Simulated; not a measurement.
# Pb2Fe2O6, r2SCAN +U: a self-consistent calculation at fixed positions

Program: an electronic-structure code (development build), plane waves with its own PAW datasets. The cell is a known structure type with other elements put in, at an estimated volume. It was generated, and needn't be a real material. It carries a charge of +1 e.

## Input

Lengths are in Å, energies in eV and positions fractional. Keys for the starting density, mixing and convergence are left out.

```yaml
crystal:
  lattice:
    - [3.8907387, 0.0, 0.0]
    - [0.0, 7.7814774, 0.0]
    - [0.0, 0.0, 4.07073383]
  atoms:
    - { symbol: Pb, position: [0.0, 0.0, 0.0] }
    - { symbol: Pb, position: [0.0, 0.5, 0.0] }
    - { symbol: Fe, position: [0.5, 0.25, 0.5325] }
    - { symbol: Fe, position: [0.5, 0.75, 0.5325] }
    - { symbol: O, position: [0.5, 0.25, 0.096] }
    - { symbol: O, position: [0.5, 0.75, 0.096] }
    - { symbol: O, position: [0.5, 0.0, 0.596] }
    - { symbol: O, position: [0.5, 0.5, 0.596] }
    - { symbol: O, position: [0.0, 0.25, 0.596] }
    - { symbol: O, position: [0.0, 0.75, 0.596] }
kpoints:
  mp_grid: { grid: [5, 3, 5], shift: [0.5, 0.0, 0.0] }
magnetization:
  spin_polarized: true
scf:
  occupations: { method: fermi_dirac, width: 0.0565 }
hamiltonian:
  pseudopotentials: { kind: paw }
  xc: r2scan
  hubbard:
    projectors: all-electron-ortho-atomic
    sites: [{ species: Fe, l: d, u_eff: 1.44 }]
total_charge: 1
basis:
  ecutwfc: 500
```

## Result

- Free energy: -36230.6864 eV per cell, -3623.0686 eV per atom (its zero depends on the PAW datasets)
- Energy extrapolated to zero smearing: -36230.6628 eV per cell
- Valence electrons: 95
- k-points at the start of the run: 18
- Spin: collinear
- Total spin moment of the cell: about 7.2 μB

Electrons near each atom are the smooth valence density's integral over a sphere (radii in Å: Pb 1.40, Fe 1.40, O 0.95). The spheres may overlap, only waves up to 11 Å⁻¹ are summed, and the values aren't ionic charges. The spin moments are the program's own, from other spheres that don't overlap.

| Atom | Electrons | Spin moment, μB |
|---|---|---|
| Pb 1 | 11.68 | -0.04 |
| Pb 2 | 11.68 | -0.04 |
| Fe 3 | 16.19 | 3.22 |
| Fe 4 | 16.19 | 3.22 |
| O 5 | 5.60 | 0.05 |
| O 6 | 5.60 | 0.05 |
| O 7 | 5.62 | -0.03 |
| O 8 | 5.62 | -0.03 |
| O 9 | 5.62 | -0.03 |
| O 10 | 5.62 | -0.03 |

Long-wave Fourier components of the smooth valence density, as the integral over the cell of the density times exp(-iG·r), in electrons:

| h k l | d, Å | Re | Im |
|---|---|---|---|
| 0 0 1 | 4.071 | -14.5 | 10.9 |
| 0 2 0 | 3.891 | -16.7 | 0.00 |
| 1 0 0 | 3.891 | -16.6 | 0.00 |
| 0 2 1 | 2.813 | 27.8 | 0.55 |
| 0 2 -1 | 2.813 | 27.8 | -0.55 |
| 1 0 1 | 2.813 | 27.8 | 0.55 |
| 1 0 -1 | 2.813 | 27.8 | -0.55 |
| 1 2 0 | 2.751 | 26.2 | 0.00 |
| 1 -2 0 | 2.751 | 26.2 | 0.00 |
| 1 2 1 | 2.279 | 9.91 | -8.38 |
| 1 2 -1 | 2.279 | 9.91 | 8.38 |
| 1 -2 1 | 2.279 | 9.91 | -8.38 |
| 1 -2 -1 | 2.279 | 9.91 | 8.38 |
| 0 0 2 | 2.035 | 30.9 | -24.0 |

This state isn't known to be the ground state.
